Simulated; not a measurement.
# Cu2Si4Ba2, PBEsol: a self-consistent calculation at fixed positions

Program: an electronic-structure code (development build), plane waves with its own PAW datasets. The cell is a known structure type with other elements put in, then strained and with its atoms displaced. It was generated, and needn't be a real material.

## Input

Lengths are in Å, energies in eV and positions fractional. Keys for the starting density, mixing and convergence are left out.

```yaml
crystal:
  lattice:
    - [3.068421, 4.865159, -0.06756]
    - [3.040733, -4.847914, 0.032205]
    - [0.029185, 0.051292, -4.893901]
  atoms:
    - { symbol: Cu, position: [0.988028, 0.961421, 0.97541], spin: 1, spin_axis: [0.599, 0.68186, 0.41984] }
    - { symbol: Cu, position: [0.020858, 0.004018, 0.5363], spin: 1, spin_axis: [0.40793, -0.75196, 0.51783] }
    - { symbol: Si, position: [0.376569, 0.1625, 0.758944] }
    - { symbol: Si, position: [0.69867, 0.831897, 0.271476] }
    - { symbol: Si, position: [0.16591, 0.344825, 0.248321] }
    - { symbol: Si, position: [0.820379, 0.636259, 0.70012] }
    - { symbol: Ba, position: [0.342291, 0.659905, 0.76123] }
    - { symbol: Ba, position: [0.653432, 0.374101, 0.256777] }
kpoints:
  mp_grid: { grid: [4, 4, 4], shift: [0.5, 0.5, 0.5] }
magnetization:
  noncollinear: true
  spin_orbit: false
scf:
  occupations: { method: fermi_dirac }
hamiltonian:
  pseudopotentials: { kind: paw }
  xc: pbesol
basis:
  ecutwfc: 420
```

## Result

- Free energy: -27383.4298 eV per cell, -3422.9287 eV per atom (its zero depends on the PAW datasets)
- Energy extrapolated to zero smearing: -27383.3756 eV per cell
- Valence electrons: 74
- k-points at the start of the run: 32
- Spin: spinor wavefunctions, with every site's spin moment under 0.01 μB

Electrons near each atom are the smooth valence density's integral over a sphere (radii in Å: Cu 1.40, Si 1.40, Ba 1.40). The spheres may overlap, only waves up to 11 Å⁻¹ are summed, and the values aren't ionic charges.

| Atom | Electrons |
|---|---|
| Cu 1 | 19.45 |
| Cu 2 | 19.60 |
| Si 3 | 3.62 |
| Si 4 | 3.95 |
| Si 5 | 3.43 |
| Si 6 | 3.99 |
| Ba 7 | 7.68 |
| Ba 8 | 7.83 |

Long-wave Fourier components of the smooth valence density, as its integral over the cell times exp(-iG·r), in electrons:

| h k l | d, Å | Re | Im |
|---|---|---|---|
| 1 0 0 | 5.184 | 26.4 | -0.25 |
| 0 1 0 | 5.158 | 25.0 | 4.44 |
| 0 0 1 | 4.893 | -0.56 | 6.37 |
| 1 -1 0 | 4.856 | 34.0 | -5.71 |
| 1 0 1 | 3.596 | 7.79 | 7.17 |
| 0 1 -1 | 3.552 | 7.23 | -2.79 |
| 0 1 1 | 3.548 | -7.17 | 10.4 |
| 1 0 -1 | 3.522 | -7.50 | -3.24 |
| 1 -1 1 | 3.483 | -2.53 | 3.79 |
| 1 -1 -1 | 3.411 | 1.90 | -4.29 |
| 1 1 0 | 3.054 | 31.0 | 1.93 |
| 2 -1 0 | 2.867 | 34.1 | -2.93 |
| 1 -2 0 | 2.854 | 32.7 | -5.99 |
| 1 1 1 | 2.605 | -0.39 | 11.4 |

This state isn't known to be the ground state.
